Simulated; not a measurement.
# Tm2Na5AsO8, PBEsol: a self-consistent calculation at fixed positions

Program: an electronic-structure code (development build), plane waves with its own PAW datasets. The cell is a crystal's, with a point defect. It was generated, and needn't be a real material.

## Input

Lengths are in Å, energies in eV and positions fractional. Keys for the starting density, mixing and convergence are left out.

```yaml
crystal:
  lattice:
    - [-0.012593, 4.858986, 3.361259]
    - [0.010336, -4.865629, 3.37088]
    - [6.767528, -0.012508, -3.368327]
  atoms:
    - { symbol: Tm, position: [0.141675, 0.129106, 0.254789] }
    - { symbol: Tm, position: [0.859058, 0.846786, 0.727816] }
    - { symbol: Na, position: [0.624249, 0.617659, 0.219075] }
    - { symbol: As, position: [0.384893, 0.398769, 0.764929] }
    - { symbol: Na, position: [0.490912, 0.987455, 0.993726] }
    - { symbol: Na, position: [0.995374, 0.487147, 0.012578] }
    - { symbol: Na, position: [0.739952, 0.262447, 0.507486] }
    - { symbol: Na, position: [0.240048, 0.735746, 0.486577] }
    - { symbol: O, position: [0.746319, 0.745635, 0.998228] }
    - { symbol: O, position: [0.262635, 0.268007, 0.999974] }
    - { symbol: O, position: [0.528863, 0.527076, 0.51589] }
    - { symbol: O, position: [0.986722, 0.990093, 0.495083] }
    - { symbol: O, position: [0.38158, 0.913124, 0.283625] }
    - { symbol: O, position: [0.613645, 0.083982, 0.694671] }
    - { symbol: O, position: [0.915842, 0.374921, 0.315086] }
    - { symbol: O, position: [0.074236, 0.595126, 0.676212] }
kpoints:
  mp_grid: { grid: [4, 4, 3], shift: [0.5, 0.0, 0.0] }
magnetization:
  spin_polarized: false
scf:
  occupations: { method: methfessel_paxton, width: 0.146 }
  lower_state_search: "off"
hamiltonian:
  pseudopotentials: { kind: paw }
  xc: pbesol
total_charge: -2
basis:
  ecutwfc: 420
```

## Result

- Free energy: -42259.2657 eV per cell, -2641.2041 eV per atom (its zero depends on the PAW datasets)
- Energy extrapolated to zero smearing: -42259.2524 eV per cell
- Valence electrons: 156
- k-points at the start of the run: 24
- Spin: not polarised

Electrons near each atom are the smooth valence density's integral over a sphere (radii in Å: Tm 1.40, Na 1.40, As 1.40, O 0.95). The spheres may overlap, only waves up to 11 Å⁻¹ are summed, and the values aren't ionic charges.

| Atom | Electrons |
|---|---|
| Tm 1 | 20.97 |
| Tm 2 | 21.14 |
| Na 3 | 8.55 |
| As 4 | 13.55 |
| Na 5 | 8.37 |
| Na 6 | 8.38 |
| Na 7 | 9.05 |
| Na 8 | 8.89 |
| O 9 | 5.60 |
| O 10 | 5.58 |
| O 11 | 5.64 |
| O 12 | 5.56 |
| O 13 | 5.59 |
| O 14 | 5.53 |
| O 15 | 5.56 |
| O 16 | 5.55 |

Long-wave Fourier components of the smooth valence density, as its integral over the cell times exp(-iG·r), in electrons:

| h k l | d, Å | Re | Im |
|---|---|---|---|
| 0 0 1 | 6.766 | -8.96 | 4.55 |
| 0 1 0 | 5.131 | 7.85 | 0.23 |
| 1 0 -1 | 5.125 | 13.4 | 2.07 |
| 0 1 -1 | 5.123 | 15.0 | 4.98 |
| 1 0 0 | 5.113 | 10.7 | -1.40 |
| 1 -1 0 | 4.862 | 27.6 | -1.72 |
| 1 -1 -1 | 3.957 | 7.99 | -3.82 |
| 1 -1 1 | 3.940 | 5.36 | 6.63 |
| 0 1 1 | 3.502 | -17.5 | -7.84 |
| 1 0 -2 | 3.501 | -17.7 | 5.96 |
| 0 1 -2 | 3.494 | -19.5 | 1.15 |
| 1 0 1 | 3.490 | -23.2 | -7.67 |
| 0 0 2 | 3.383 | -17.3 | -6.32 |
| 1 1 -1 | 3.366 | 23.1 | -2.37 |

This state isn't known to be the ground state.
